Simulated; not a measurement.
# Zn4Y2, a composed functional: a self-consistent calculation at fixed positions

Program: an electronic-structure code (development build), plane waves with its own PAW datasets. The cell is a known structure type with other elements put in, then strained and with its atoms displaced. It was generated, and needn't be a real material.

## Input

Lengths are in Å, energies in eV and positions fractional. Keys for the starting density, mixing and convergence are left out.

```yaml
crystal:
  lattice:
    - [-2.277458, 3.699452, 3.767395]
    - [4.556102, 0.005451, -0.004641]
    - [2.286333, 3.705739, -3.768217]
  atoms:
    - { symbol: Zn, position: [0.219978, 0.155798, 0.90855] }
    - { symbol: Zn, position: [0.60388, 0.163773, 0.28833] }
    - { symbol: Zn, position: [0.817804, 0.875279, 0.120797] }
    - { symbol: Zn, position: [0.405403, 0.878959, 0.726071] }
    - { symbol: "Y", position: [0.755896, 0.515559, 0.744075] }
    - { symbol: "Y", position: [0.188052, 0.459712, 0.244597] }
kpoints:
  mp_grid: { grid: [4, 5, 4], shift: [0.0, 0.0, 0.5] }
magnetization:
  spin_polarized: false
scf:
  occupations: { method: fermi_dirac }
  lower_state_search: "off"
hamiltonian:
  pseudopotentials: { kind: paw }
  xc: { exchange: slater, correlation: lyp }
basis:
  ecutwfc: 420
```

## Result

- Free energy: -20256.1162 eV per cell, -3376.0194 eV per atom (its zero depends on the PAW datasets)
- Energy extrapolated to zero smearing: -20256.0460 eV per cell
- Valence electrons: 70
- k-points at the start of the run: 40
- Spin: not polarised

Electrons near each atom are the smooth valence density's integral over a sphere (radii in Å: Zn 1.40, Y 1.40). The spheres may overlap, only waves up to 11 Å⁻¹ are summed, and the values aren't ionic charges.

| Atom | Electrons |
|---|---|
| Zn 1 | 11.40 |
| Zn 2 | 11.28 |
| Zn 3 | 11.34 |
| Zn 4 | 11.32 |
| Y 5 | 8.78 |
| Y 6 | 8.83 |

Long-wave Fourier components of the smooth valence density, as its integral over the cell times exp(-iG·r), in electrons:

| h k l | d, Å | Re | Im |
|---|---|---|---|
| 0 0 1 | 5.281 | 12.5 | -1.35 |
| 1 0 0 | 5.280 | -7.39 | 0.36 |
| 1 -1 -1 | 3.902 | 4.62 | 1.14 |
| 0 1 0 | 3.895 | 10.8 | -3.87 |
| 0 1 1 | 3.885 | -0.68 | -0.79 |
| 1 -1 0 | 3.876 | -1.11 | -2.36 |
| 1 0 -1 | 3.765 | -1.75 | 1.88 |
| 1 0 1 | 3.703 | 16.6 | -6.97 |
| 1 -1 -2 | 2.706 | 10.3 | 2.06 |
| 2 -1 -1 | 2.703 | -10.4 | 0.26 |
| 1 1 0 | 2.701 | -12.5 | 1.14 |
| 0 1 -1 | 2.699 | 12.1 | -0.87 |
| 0 1 2 | 2.689 | 18.1 | -1.63 |
| 1 1 1 | 2.686 | 24.7 | -1.34 |

This state isn't known to be the ground state.
